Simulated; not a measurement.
# Se3P2O8, a composed functional: a self-consistent calculation at fixed positions

Program: an electronic-structure code (development build), plane waves with its own PAW datasets. The cell is a known structure type with other elements put in, at an estimated volume. It was generated, and needn't be a real material.

## Input

Lengths are in Å, energies in eV and positions fractional. Keys for the starting density, mixing and convergence are left out.

```yaml
crystal:
  lattice:
    - [2.568494, 4.448758, 0.0]
    - [-2.568494, 4.448758, 0.0]
    - [0.0, -2.965838, 6.288091]
  atoms:
    - { symbol: Se, position: [0.0, 0.0, 0.0] }
    - { symbol: Se, position: [0.79332, 0.79332, 0.37996] }
    - { symbol: Se, position: [0.20668, 0.20668, 0.62004] }
    - { symbol: P, position: [0.59351, 0.59351, 0.78053] }
    - { symbol: P, position: [0.40649, 0.40649, 0.21947] }
    - { symbol: O, position: [0.6716, 0.6716, 0.0148] }
    - { symbol: O, position: [0.3284, 0.3284, 0.9852] }
    - { symbol: O, position: [0.7231, 0.25436, 0.70056] }
    - { symbol: O, position: [0.7231, 0.7231, 0.70056] }
    - { symbol: O, position: [0.25436, 0.7231, 0.70056] }
    - { symbol: O, position: [0.2769, 0.74564, 0.29944] }
    - { symbol: O, position: [0.74564, 0.2769, 0.29944] }
    - { symbol: O, position: [0.2769, 0.2769, 0.29944] }
kpoints:
  mp_grid: { grid: [4, 4, 3], shift: [0.5, 0.5, 0.0] }
magnetization:
  spin_polarized: false
scf:
  occupations: { method: fermi_dirac }
  lower_state_search: "off"
hamiltonian:
  pseudopotentials: { kind: paw }
  xc: { exchange: rpw86, correlation: lyp }
basis:
  ecutwfc: 420
```

## Result

- Free energy: -22623.1610 eV per cell, -1740.2432 eV per atom (its zero depends on the PAW datasets)
- Energy extrapolated to zero smearing: -22623.0016 eV per cell
- Valence electrons: 106
- k-points at the start of the run: 16
- Spin: not polarised

Electrons near each atom are the smooth valence density's integral over a sphere (radii in Å: Se 1.40, P 1.39, O 0.95). The spheres may overlap, only waves up to 11 Å⁻¹ are summed, and the values aren't ionic charges.

| Atom | Electrons |
|---|---|
| Se 1 | 14.40 |
| Se 2 | 14.40 |
| Se 3 | 14.40 |
| P 4 | 11.16 |
| P 5 | 11.16 |
| O 6 | 5.94 |
| O 7 | 5.94 |
| O 8 | 5.92 |
| O 9 | 5.92 |
| O 10 | 5.92 |
| O 11 | 5.92 |
| O 12 | 5.92 |
| O 13 | 5.92 |

Long-wave Fourier components of the smooth valence density, as its integral over the cell times exp(-iG·r), in electrons:

| h k l | d, Å | Re | Im |
|---|---|---|---|
| 0 0 1 | 6.288 | -4.14 | 0.00 |
| 1 1 -1 | 4.330 | 6.27 | 0.00 |
| 0 1 0 | 4.330 | 6.27 | 0.00 |
| 1 0 0 | 4.330 | 6.27 | 0.00 |
| 0 1 -1 | 4.024 | -1.96 | 0.00 |
| 1 0 -1 | 4.024 | -1.96 | 0.00 |
| 1 1 0 | 4.024 | -1.95 | 0.00 |
| 0 1 1 | 3.236 | 7.73 | 0.00 |
| 1 0 1 | 3.236 | 7.73 | 0.00 |
| 1 1 -2 | 3.236 | 7.72 | 0.00 |
| 0 0 2 | 3.144 | -3.93 | 0.00 |
| 0 1 -2 | 2.877 | 25.9 | 0.00 |
| 1 0 -2 | 2.877 | 25.9 | 0.00 |
| 1 1 1 | 2.877 | 25.9 | 0.00 |

This state isn't known to be the ground state.
